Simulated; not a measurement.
# Ta2O5, PBE with spin-orbit coupling: a self-consistent calculation at fixed positions

Program: an electronic-structure code (development build), plane waves with its own PAW datasets. The cell is strained, with displaced atoms. It was generated, and needn't be a real material.

## Input

Lengths are in Å, energies in eV and positions fractional. Keys for the starting density, mixing and convergence are left out.

```yaml
crystal:
  lattice:
    - [2.64055024, 2.37221488, 0.00166581]
    - [2.64135202, -2.37310643, 0.00059952]
    - [1.84564855, -0.0015737, -5.6191921]
  atoms:
    - { symbol: Ta, position: [0.21376257, 0.21732171, 0.73406048] }
    - { symbol: Ta, position: [0.78385133, 0.78053979, 0.27054397] }
    - { symbol: O, position: [0.35302999, 0.02244803, 0.06668031] }
    - { symbol: O, position: [0.97554754, 0.64346671, 0.93495247] }
    - { symbol: O, position: [0.77101922, 0.40883878, 0.67287967] }
    - { symbol: O, position: [0.59379448, 0.22688962, 0.32182255] }
    - { symbol: O, position: [0.20274649, 0.79350034, 0.5007205] }
kpoints:
  mp_grid: { grid: [5, 5, 3], shift: [0.0, 0.0, 0.5] }
magnetization:
  noncollinear: true
  spin_orbit: true
scf:
  occupations: { method: fermi_dirac }
hamiltonian:
  pseudopotentials: { kind: paw_fr }
  xc: pbe
basis:
  ecutwfc: 420
```

## Result

- Free energy: -22747.9888 eV per cell, -3249.7127 eV per atom (its zero depends on the PAW datasets)
- Energy extrapolated to zero smearing: -22747.9869 eV per cell
- Valence electrons: 56
- k-points at the start of the run: 38
- Spin: spinor wavefunctions, with every site's spin moment under 0.01 μB

Electrons near each atom are the smooth valence density's integral over a sphere (radii in Å: Ta 1.40, O 0.95). The spheres may overlap, only waves up to 11 Å⁻¹ are summed, and the values aren't ionic charges.

| Atom | Electrons |
|---|---|
| Ta 1 | 11.86 |
| Ta 2 | 11.88 |
| O 3 | 5.73 |
| O 4 | 5.73 |
| O 5 | 5.96 |
| O 6 | 5.97 |
| O 7 | 5.78 |

Long-wave Fourier components of the smooth valence density, as its integral over the cell times exp(-iG·r), in electrons:

| h k l | d, Å | Re | Im |
|---|---|---|---|
| 0 0 1 | 5.620 | -2.60 | -0.08 |
| 0 1 0 | 3.448 | 2.63 | 0.41 |
| 1 0 0 | 3.448 | 3.11 | -0.26 |
| 0 1 1 | 3.268 | 11.4 | -5.83 |
| 1 0 1 | 3.267 | 11.3 | 5.42 |
| 0 0 2 | 2.810 | -6.49 | 0.07 |
| 1 0 -1 | 2.693 | -6.61 | -8.06 |
| 0 1 -1 | 2.693 | -6.40 | 7.54 |
| 1 1 1 | 2.615 | -1.31 | -0.10 |
| 1 1 0 | 2.509 | -7.63 | -0.14 |
| 0 1 2 | 2.451 | -2.11 | 7.80 |
| 1 0 2 | 2.450 | -1.85 | -7.41 |
| 1 -1 0 | 2.373 | -2.29 | -14.2 |
| 1 1 2 | 2.253 | -3.55 | -0.33 |

This state isn't known to be the ground state.
